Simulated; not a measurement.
# NbBr4O4Rb2, PBE: a self-consistent calculation at fixed positions

Program: an electronic-structure code (development build), plane waves with its own PAW datasets. The cell is a known structure type with other elements put in, at an estimated volume. It was generated, and needn't be a real material.

## Input

Lengths are in Å, energies in eV and positions fractional. Keys for the starting density, mixing and convergence are left out.

```yaml
crystal:
  lattice:
    - [6.797407, 0.0, 0.0]
    - [-3.170445, 6.094785, 0.0]
    - [-1.257558, -1.250008, 7.414292]
  atoms:
    - { symbol: Nb, position: [0.0, 0.0, 0.0] }
    - { symbol: Br, position: [0.17568, 0.39902, 0.85341] }
    - { symbol: Br, position: [0.82432, 0.60098, 0.14659] }
    - { symbol: Br, position: [0.2206, 0.24392, 0.35314] }
    - { symbol: Br, position: [0.7794, 0.75608, 0.64686] }
    - { symbol: O, position: [0.2485, 0.9784, 0.985] }
    - { symbol: O, position: [0.7515, 0.0216, 0.015] }
    - { symbol: O, position: [0.7212, 0.2034, 0.4348] }
    - { symbol: O, position: [0.2788, 0.7966, 0.5652] }
    - { symbol: Rb, position: [0.42962, 0.7726, 0.25175] }
    - { symbol: Rb, position: [0.57038, 0.2274, 0.74825] }
kpoints:
  mp_grid: { grid: [3, 3, 3], shift: [0.0, 0.5, 0.5] }
magnetization:
  spin_polarized: false
scf:
  occupations: { method: fermi_dirac }
  lower_state_search: "off"
hamiltonian:
  pseudopotentials: { kind: paw }
  xc: pbe
basis:
  ecutwfc: 420
```

## Result

- Free energy: -24484.4951 eV per cell, -2225.8632 eV per atom (its zero depends on the PAW datasets)
- Energy extrapolated to zero smearing: -24484.1171 eV per cell
- Valence electrons: 83
- k-points at the start of the run: 14
- Spin: not polarised

Electrons near each atom are the smooth valence density's integral over a sphere (radii in Å: Nb 1.40, Br 1.40, O 0.95, Rb 1.40). The spheres may overlap, only waves up to 11 Å⁻¹ are summed, and the values aren't ionic charges.

| Atom | Electrons |
|---|---|
| Nb 1 | 11.92 |
| Br 2 | 5.95 |
| Br 3 | 5.95 |
| Br 4 | 5.90 |
| Br 5 | 5.90 |
| O 6 | 5.62 |
| O 7 | 5.62 |
| O 8 | 5.17 |
| O 9 | 5.17 |
| Rb 10 | 7.47 |
| Rb 11 | 7.47 |

Long-wave Fourier components of the smooth valence density, as its integral over the cell times exp(-iG·r), in electrons:

| h k l | d, Å | Re | Im |
|---|---|---|---|
| 0 0 1 | 7.414 | 12.1 | 0.00 |
| 0 1 0 | 6.010 | 18.3 | 0.00 |
| 1 0 0 | 5.879 | 2.86 | 0.00 |
| 1 -1 0 | 5.831 | 2.81 | 0.00 |
| 1 0 -1 | 5.205 | 14.6 | 0.00 |
| 0 1 -1 | 5.102 | 7.06 | 0.00 |
| 1 -1 -1 | 4.722 | 7.60 | 0.00 |
| 1 -1 1 | 4.457 | 18.1 | 0.00 |
| 0 1 1 | 4.330 | 16.6 | 0.00 |
| 1 0 1 | 4.176 | 11.4 | 0.00 |
| 0 0 2 | 3.707 | 9.81 | 0.00 |
| 1 0 -2 | 3.508 | 6.23 | 0.00 |
| 1 1 0 | 3.454 | 7.02 | 0.00 |
| 1 1 -1 | 3.443 | 12.0 | 0.00 |

This state isn't known to be the ground state.
